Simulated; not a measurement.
# OsZr, PBE: a self-consistent calculation at fixed positions

Program: an electronic-structure code (development build), plane waves with its own PAW datasets. The cell is a known structure type with other elements put in, then strained and with its atoms displaced. It was generated, and needn't be a real material.

## Input

Lengths are in Å, energies in eV and positions fractional. Keys for the starting density, mixing and convergence are left out.

```yaml
crystal:
  lattice:
    - [3.21267, 0.006898, 0.000172]
    - [0.006898, 3.235845, -0.00047]
    - [0.000172, -0.00047, 3.189929]
  atoms:
    - { symbol: Os, position: [0.017956, 0.933062, 0.039254] }
    - { symbol: Zr, position: [0.546687, 0.502648, 0.511172] }
kpoints:
  mp_grid: { grid: [6, 6, 6], shift: [0.5, 0.5, 0.0] }
magnetization:
  spin_polarized: false
scf:
  occupations: { method: fermi_dirac }
  lower_state_search: "off"
hamiltonian:
  pseudopotentials: { kind: paw }
  xc: pbe
basis:
  ecutwfc: 420
```

## Result

- Free energy: -15569.0795 eV per cell, -7784.5397 eV per atom (its zero depends on the PAW datasets)
- Energy extrapolated to zero smearing: -15569.0734 eV per cell
- Valence electrons: 28
- k-points at the start of the run: 108
- Spin: not polarised

Electrons near each atom are the smooth valence density's integral over a sphere (radii in Å: Os 1.40, Zr 1.40). The spheres may overlap, only waves up to 11 Å⁻¹ are summed, and the values aren't ionic charges.

| Atom | Electrons |
|---|---|
| Os 1 | 15.06 |
| Zr 2 | 10.48 |

Long-wave Fourier components of the smooth valence density, as its integral over the cell times exp(-iG·r), in electrons:

| h k l | d, Å | Re | Im |
|---|---|---|---|
| 0 1 0 | 3.236 | 2.45 | 4.17 |
| 1 0 0 | 3.213 | 3.53 | 0.79 |
| 0 0 1 | 3.190 | 3.04 | -1.95 |
| 1 1 0 | 2.285 | 9.89 | 0.72 |
| 1 -1 0 | 2.275 | 9.30 | -4.32 |
| 0 1 -1 | 2.272 | 8.94 | 4.15 |
| 0 1 1 | 2.271 | 10.2 | 0.76 |
| 1 0 1 | 2.264 | 9.59 | -3.62 |
| 1 0 -1 | 2.264 | 10.1 | -0.02 |
| 1 1 -1 | 1.858 | 1.07 | 2.90 |
| 1 1 1 | 1.857 | 1.83 | 1.25 |
| 1 -1 1 | 1.852 | 0.56 | -2.11 |
| 1 -1 -1 | 1.852 | 1.52 | -0.67 |
| 0 2 0 | 1.618 | 3.91 | 2.27 |

This state isn't known to be the ground state.
